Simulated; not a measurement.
# GaGe6Ni6, PBE: a self-consistent calculation at fixed positions

Program: an electronic-structure code (development build), plane waves with its own PAW datasets. The cell is a known structure type with other elements put in, at an estimated volume. It was generated, and needn't be a real material.

## Input

Lengths are in Å, energies in eV and positions fractional. Keys for the starting density, mixing and convergence are left out.

```yaml
crystal:
  lattice:
    - [2.472154, 4.281896, 0.0]
    - [-2.472154, 4.281896, 0.0]
    - [0.0, 0.0, 7.739218]
  atoms:
    - { symbol: Ga, position: [0.0, 0.0, 0.0] }
    - { symbol: Ge, position: [0.3333, 0.3334, 0.5] }
    - { symbol: Ge, position: [0.6666, 0.6667, 0.5] }
    - { symbol: Ge, position: [0.3333, 0.3334, 0.0] }
    - { symbol: Ge, position: [0.6666, 0.6667, 0.0] }
    - { symbol: Ge, position: [0.0, 0.0, 0.3445] }
    - { symbol: Ge, position: [0.0, 0.0, 0.6555] }
    - { symbol: Ni, position: [0.5, 0.5, 0.2503] }
    - { symbol: Ni, position: [0.5, 0.0, 0.2503] }
    - { symbol: Ni, position: [0.0, 0.5, 0.2503] }
    - { symbol: Ni, position: [0.0, 0.5, 0.7497] }
    - { symbol: Ni, position: [0.5, 0.0, 0.7497] }
    - { symbol: Ni, position: [0.5, 0.5, 0.7497] }
kpoints:
  mp_grid: { grid: [4, 4, 3], shift: [0.0, 0.0, 0.0] }
magnetization:
  spin_polarized: false
scf:
  occupations: { method: fermi_dirac }
  lower_state_search: "off"
hamiltonian:
  pseudopotentials: { kind: paw }
  xc: pbe
basis:
  ecutwfc: 420
```

## Result

- Free energy: -64592.7624 eV per cell, -4968.6740 eV per atom (its zero depends on the PAW datasets)
- Energy extrapolated to zero smearing: -64592.6318 eV per cell
- Valence electrons: 205
- k-points at the start of the run: 14
- Spin: not polarised

Electrons near each atom are the smooth valence density's integral over a sphere (radii in Å: Ga 1.40, Ge 1.40, Ni 1.38). The spheres may overlap, only waves up to 11 Å⁻¹ are summed, and the values aren't ionic charges.

| Atom | Electrons |
|---|---|
| Ga 1 | 12.09 |
| Ge 2 | 13.41 |
| Ge 3 | 13.41 |
| Ge 4 | 13.34 |
| Ge 5 | 13.34 |
| Ge 6 | 13.28 |
| Ge 7 | 13.28 |
| Ni 8 | 18.24 |
| Ni 9 | 18.24 |
| Ni 10 | 18.24 |
| Ni 11 | 18.24 |
| Ni 12 | 18.24 |
| Ni 13 | 18.24 |

Long-wave Fourier components of the smooth valence density, as its integral over the cell times exp(-iG·r), in electrons:

| h k l | d, Å | Re | Im |
|---|---|---|---|
| 0 0 1 | 7.739 | -2.65 | 0.00 |
| 0 1 0 | 4.282 | -20.5 | 0.01 |
| 1 0 0 | 4.282 | -20.5 | -0.01 |
| 1 1 0 | 4.282 | -20.5 | 0.00 |
| 0 0 2 | 3.870 | -44.8 | 0.00 |
| 0 1 1 | 3.747 | -1.94 | 0.00 |
| 0 1 -1 | 3.747 | -1.94 | 0.00 |
| 1 0 1 | 3.747 | -1.94 | 0.00 |
| 1 0 -1 | 3.747 | -1.94 | 0.00 |
| 1 1 1 | 3.747 | -1.94 | 0.00 |
| 1 1 -1 | 3.747 | -1.94 | 0.00 |
| 0 1 2 | 2.871 | 9.71 | 0.01 |
| 0 1 -2 | 2.871 | 9.71 | 0.01 |
| 1 0 2 | 2.871 | 9.71 | -0.01 |

This state isn't known to be the ground state.
